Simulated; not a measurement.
# SnGa2O6V, PBE +U: a self-consistent calculation at fixed positions

Program: an electronic-structure code (development build), plane waves with its own PAW datasets. The cell is a known structure type with other elements put in, at an estimated volume. It was generated, and needn't be a real material.

## Input

Lengths are in Å, energies in eV and positions fractional. Keys for the starting density, mixing and convergence are left out.

```yaml
crystal:
  lattice:
    - [2.49574, 4.322747, 0.0]
    - [-2.49574, 4.322747, 0.0]
    - [-2.49574, 1.440912, 5.277448]
  atoms:
    - { symbol: Sn, position: [0.5, 0.0, 0.5], spin: 0.0 }
    - { symbol: Ga, position: [0.27, 0.46, 0.81], spin: 0.0 }
    - { symbol: Ga, position: [0.73, 0.54, 0.19], spin: 0.0 }
    - { symbol: O, position: [0.524, 0.243, 0.735], spin: 0.0 }
    - { symbol: O, position: [0.233, 0.789, 0.735], spin: 0.0 }
    - { symbol: O, position: [0.978, 0.498, 0.735], spin: 0.0 }
    - { symbol: O, position: [0.476, 0.757, 0.265], spin: 0.0 }
    - { symbol: O, position: [0.767, 0.211, 0.265], spin: 0.0 }
    - { symbol: O, position: [0.022, 0.502, 0.265], spin: 0.0 }
    - { symbol: V, position: [0.0, 0.0, 0.0], spin: 2.0 }
kpoints:
  mp_grid: { grid: [4, 5, 4], shift: [0.0, 0.0, 0.5] }
magnetization:
  spin_polarized: true
scf:
  occupations: { method: fermi_dirac }
hamiltonian:
  pseudopotentials: { kind: paw }
  xc: pbe
  hubbard:
    projectors: all-electron-ortho-atomic
    sites: [{ species: V, l: d, u: 3.75, j: 0.89 }]
    double_counting: amf
basis:
  ecutwfc: 420
```

## Result

- Free energy: -19886.0577 eV per cell, -1988.6058 eV per atom (its zero depends on the PAW datasets)
- Energy extrapolated to zero smearing: -19886.0522 eV per cell
- Valence electrons: 89
- k-points at the start of the run: 40
- Spin: collinear
- Total spin moment of the cell: about 1.0 μB

Electrons near each atom are the smooth valence density's integral over a sphere (radii in Å: Sn 1.40, Ga 1.40, O 0.95, V 1.40). The spheres may overlap, only waves up to 11 Å⁻¹ are summed, and the values aren't ionic charges. The spin moments are the program's own, from other spheres that don't overlap.

| Atom | Electrons | Spin moment, μB |
|---|---|---|
| Sn 1 | 12.06 | 0.00 |
| Ga 2 | 18.41 | 0.00 |
| Ga 3 | 18.41 | 0.00 |
| O 4 | 6.10 | 0.00 |
| O 5 | 6.10 | 0.01 |
| O 6 | 6.10 | 0.01 |
| O 7 | 6.10 | 0.00 |
| O 8 | 6.10 | 0.01 |
| O 9 | 6.10 | 0.01 |
| V 10 | 11.91 | 0.74 |

Eigenvalues of the Hubbard occupation matrices (spin up; spin down):

- V 10 3d: 0.03 0.12 0.12 0.97 0.97; 0.03 0.04 0.14 0.15 0.97

Long-wave Fourier components of the smooth valence density, as its integral over the cell times exp(-iG·r), in electrons:

| h k l | d, Å | Re | Im |
|---|---|---|---|
| 0 0 1 | 5.277 | 4.73 | 0.00 |
| 1 0 0 | 4.170 | -1.40 | 0.00 |
| 1 1 0 | 4.170 | -1.40 | 0.00 |
| 0 1 1 | 4.170 | -1.40 | 0.00 |
| 1 0 -1 | 3.794 | -7.57 | 0.00 |
| 1 1 1 | 3.794 | -7.56 | 0.00 |
| 0 1 0 | 3.794 | -7.56 | 0.00 |
| 1 0 1 | 2.919 | 37.7 | 0.00 |
| 0 1 2 | 2.919 | 37.7 | 0.00 |
| 1 1 -1 | 2.919 | 37.7 | 0.00 |
| 0 0 2 | 2.639 | -22.0 | 0.00 |
| 1 0 -2 | 2.554 | -9.02 | 0.00 |
| 1 1 2 | 2.554 | -8.99 | 0.00 |
| 0 1 -1 | 2.554 | -9.01 | 0.00 |

This state isn't known to be the ground state.
